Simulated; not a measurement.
# CrN2Ag, PBE: a self-consistent calculation at fixed positions

Program: an electronic-structure code (development build), plane waves with its own PAW datasets. The cell is a known structure type with other elements put in, at an estimated volume. It was generated, and needn't be a real material.

## Input

Lengths are in Å, energies in eV and positions fractional. Keys for the starting density, mixing and convergence are left out.

```yaml
crystal:
  lattice:
    - [3.07273309, 0.0, 0.0]
    - [-1.53636655, 2.66107006, 0.0]
    - [-1.53636655, 0.88702335, 6.01479625]
  atoms:
    - { symbol: Cr, position: [0.0, 0.0, 0.0], spin: 3, spin_axis: [1.0, 0.0, 0.0] }
    - { symbol: "N", position: [0.73, 0.27, 0.19] }
    - { symbol: "N", position: [0.274, 0.726, 0.822] }
    - { symbol: Ag, position: [0.155, 0.845, 0.465] }
kpoints:
  mp_grid: { grid: [7, 7, 3], shift: [0.5, 0.5, 0.5] }
magnetization:
  noncollinear: true
  spin_orbit: false
  spin_spiral: { q: [0.0, 0.0, 0.0] }
scf:
  occupations: { method: gaussian, width: 0.2423 }
hamiltonian:
  pseudopotentials: { kind: paw }
  xc: pbe
basis:
  ecutwfc: 420
```

## Result

- Free energy: -11734.5592 eV per cell, -2933.6398 eV per atom (its zero depends on the PAW datasets)
- Energy extrapolated to zero smearing: -11734.5222 eV per cell
- Valence electrons: 43
- k-points at the start of the run: 44
- Spin: spinor wavefunctions

Electrons near each atom are the smooth valence density's integral over a sphere (radii in Å: Cr 1.40, N 1.02, Ag 1.40). The spheres may overlap, only waves up to 11 Å⁻¹ are summed, and the values aren't ionic charges. The spin moments are the program's own, under a smooth weight round each atom that overlaps its neighbours', so an atom can show some of a neighbour's spin and they needn't add up to the total. Each is in the spiral's frame at its atom.

| Atom | Electrons | Spin moment (x, y, z), μB |
|---|---|---|
| Cr 1 | 13.72 | 1.61, 0.00, 0.00 |
| N 2 | 4.69 | -0.21, 0.00, 0.00 |
| N 3 | 4.72 | -0.16, 0.00, 0.00 |
| Ag 4 | 18.05 | -0.10, 0.00, 0.00 |

Long-wave Fourier components of the smooth valence density, as its integral over the cell times exp(-iG·r), in electrons:

| h k l | d, Å | Re | Im |
|---|---|---|---|
| 0 0 1 | 6.015 | -0.49 | -3.81 |
| 0 0 2 | 3.007 | 16.1 | 5.72 |
| 0 1 0 | 2.633 | 14.0 | 9.38 |
| 1 0 0 | 2.633 | 14.0 | -9.38 |
| 1 -1 -1 | 2.633 | 14.0 | 9.38 |
| 0 1 1 | 2.552 | -1.34 | -10.1 |
| 1 0 -1 | 2.552 | -1.34 | 10.1 |
| 1 -1 0 | 2.552 | -1.34 | -10.1 |
| 0 1 -1 | 2.292 | 4.52 | -6.56 |
| 1 0 1 | 2.292 | 4.52 | 6.56 |
| 1 -1 -2 | 2.292 | 4.52 | -6.56 |
| 0 1 2 | 2.142 | 5.59 | 9.24 |
| 1 0 -2 | 2.142 | 5.59 | -9.24 |
| 1 -1 1 | 2.142 | 5.59 | 9.24 |

This state isn't known to be the ground state.
